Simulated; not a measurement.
# Bi4Cl4S4, PBE: a self-consistent calculation at fixed positions

Program: an electronic-structure code (development build), plane waves with its own PAW datasets. The cell is a slab in vacuum. It was generated, and needn't be a real material.

## Input

Lengths are in Å, energies in eV and positions fractional. Keys for the starting density, mixing and convergence are left out.

```yaml
crystal:
  lattice:
    - [8.597702, 0.0, 0.0]
    - [-1.83045, -10.403628, 0.0]
    - [0.0, 0.0, 11.236446]
  atoms:
    - { symbol: Bi, position: [0.092382, 0.917743, 0.118459] }
    - { symbol: Bi, position: [0.802575, 0.203151, 0.105369] }
    - { symbol: Bi, position: [0.584773, 0.640641, 0.033832] }
    - { symbol: Bi, position: [0.278145, 0.432529, 0.171514] }
    - { symbol: Cl, position: [0.416397, 0.277275, 0.116139] }
    - { symbol: Cl, position: [0.446262, 0.832404, 0.109236] }
    - { symbol: Cl, position: [0.860531, 0.3817, 0.255844] }
    - { symbol: Cl, position: [0.848555, 0.823976, 0.265135] }
    - { symbol: S, position: [0.596056, 0.049363, 0.268653] }
    - { symbol: S, position: [0.092234, 0.143048, 0.220058] }
    - { symbol: S, position: [0.141037, 0.649726, 0.260214] }
    - { symbol: S, position: [0.55531, 0.551278, 0.267252] }
kpoints:
  mp_grid: { grid: [2, 2, 1], shift: [0.5, 0.5, 0.0] }
magnetization:
  spin_polarized: false
scf:
  occupations: { method: gaussian, width: 0.0858 }
  lower_state_search: "off"
hamiltonian:
  pseudopotentials: { kind: paw }
  xc: pbe
basis:
  ecutwfc: 420
```

## Result

- Free energy: -57509.8088 eV per cell, -4792.4841 eV per atom (its zero depends on the PAW datasets)
- Energy extrapolated to zero smearing: -57509.7778 eV per cell
- Valence electrons: 112
- k-points at the start of the run: 2
- Spin: not polarised

Electrons near each atom are the smooth valence density's integral over a sphere (radii in Å: Bi 1.40, Cl 1.28, S 1.32). The spheres may overlap, only waves up to 11 Å⁻¹ are summed, and the values aren't ionic charges.

| Atom | Electrons |
|---|---|
| Bi 1 | 12.55 |
| Bi 2 | 12.58 |
| Bi 3 | 12.61 |
| Bi 4 | 12.76 |
| Cl 5 | 6.32 |
| Cl 6 | 6.09 |
| Cl 7 | 6.12 |
| Cl 8 | 6.06 |
| S 9 | 4.88 |
| S 10 | 5.08 |
| S 11 | 4.90 |
| S 12 | 5.03 |

Long-wave Fourier components of the smooth valence density, as the integral over the cell of the density times exp(-iG·r), in electrons:

| h k l | d, Å | Re | Im |
|---|---|---|---|
| 0 0 1 | 11.236 | 50.2 | -78.6 |
| 0 1 0 | 10.404 | -4.95 | -0.40 |
| 1 0 0 | 8.468 | -3.85 | 1.42 |
| 0 1 1 | 7.634 | -5.17 | 3.10 |
| 0 1 -1 | 7.634 | 4.66 | -2.26 |
| 1 -1 0 | 7.207 | 14.1 | 11.6 |
| 1 0 1 | 6.762 | -10.8 | -4.97 |
| 1 0 -1 | 6.762 | -5.61 | 3.43 |
| 1 1 0 | 6.072 | 20.5 | -1.51 |
| 1 -1 1 | 6.066 | 18.4 | 0.67 |
| 1 -1 -1 | 6.066 | 4.00 | 12.3 |
| 0 0 2 | 5.618 | -20.0 | -47.6 |
| 1 1 1 | 5.342 | 22.9 | -19.8 |
| 1 1 -1 | 5.342 | 9.06 | 2.51 |

This state isn't known to be the ground state.
